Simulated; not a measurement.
# Ir4Sn8, PBE: a self-consistent calculation at fixed positions

Program: an electronic-structure code (development build), plane waves with its own PAW datasets. The cell is strained, with displaced atoms. It was generated, and needn't be a real material.

## Input

Lengths are in Å, energies in eV and positions fractional. Keys for the starting density, mixing and convergence are left out.

```yaml
crystal:
  lattice:
    - [-6.379801, -0.02281, 0.085803]
    - [-0.085803, 0.041125, 6.372501]
    - [3.255612, 6.43473, -3.188028]
  atoms:
    - { symbol: Ir, position: [0.986717, 0.002598, 0.999215] }
    - { symbol: Ir, position: [0.424104, 0.466379, 0.951924] }
    - { symbol: Ir, position: [0.745271, 0.224272, 0.479461] }
    - { symbol: Ir, position: [0.232708, 0.777182, 0.497451] }
    - { symbol: Sn, position: [0.844935, 0.383708, 0.24949] }
    - { symbol: Sn, position: [0.362365, 0.881467, 0.251501] }
    - { symbol: Sn, position: [0.646372, 0.656713, 0.795841] }
    - { symbol: Sn, position: [0.103848, 0.127458, 0.73643] }
    - { symbol: Sn, position: [0.639176, 0.12983, 0.762945] }
    - { symbol: Sn, position: [0.0937, 0.570746, 0.716719] }
    - { symbol: Sn, position: [0.928505, 0.863823, 0.257933] }
    - { symbol: Sn, position: [0.329118, 0.348676, 0.229278] }
kpoints:
  mp_grid: { grid: [3, 3, 3], shift: [0.0, 0.5, 0.0] }
magnetization:
  spin_polarized: false
scf:
  occupations: { method: fermi_dirac }
  lower_state_search: "off"
hamiltonian:
  pseudopotentials: { kind: paw }
  xc: pbe
basis:
  ecutwfc: 420
```

## Result

- Free energy: -95934.8663 eV per cell, -7994.5722 eV per atom (its zero depends on the PAW datasets)
- Energy extrapolated to zero smearing: -95934.7757 eV per cell
- Valence electrons: 180
- k-points at the start of the run: 14
- Spin: not polarised

Electrons near each atom are the smooth valence density's integral over a sphere (radii in Å: Ir 1.40, Sn 1.40). The spheres may overlap, only waves up to 11 Å⁻¹ are summed, and the values aren't ionic charges.

| Atom | Electrons |
|---|---|
| Ir 1 | 16.26 |
| Ir 2 | 16.21 |
| Ir 3 | 16.13 |
| Ir 4 | 16.23 |
| Sn 5 | 12.30 |
| Sn 6 | 12.38 |
| Sn 7 | 12.30 |
| Sn 8 | 12.56 |
| Sn 9 | 12.36 |
| Sn 10 | 12.48 |
| Sn 11 | 12.61 |
| Sn 12 | 12.32 |

Long-wave Fourier components of the smooth valence density, as its integral over the cell times exp(-iG·r), in electrons:

| h k l | d, Å | Re | Im |
|---|---|---|---|
| 0 0 1 | 6.443 | 1.19 | 1.66 |
| 0 1 0 | 5.740 | 5.08 | -6.05 |
| 1 0 -1 | 5.733 | -0.47 | 1.90 |
| 1 0 0 | 5.699 | 11.1 | -5.18 |
| 0 1 -1 | 5.681 | -6.30 | 2.47 |
| 1 1 -1 | 4.569 | -0.80 | 10.1 |
| 1 -1 0 | 4.448 | -0.45 | 0.60 |
| 1 1 0 | 3.734 | 39.2 | 7.98 |
| 1 1 -2 | 3.720 | 46.0 | -0.28 |
| 1 -1 -1 | 3.685 | 60.4 | 0.51 |
| 1 -1 1 | 3.636 | 38.8 | 11.6 |
| 0 1 1 | 3.583 | -2.74 | -7.29 |
| 1 0 -2 | 3.575 | 7.15 | 9.01 |
| 1 0 1 | 3.551 | -8.45 | -3.66 |

This state isn't known to be the ground state.
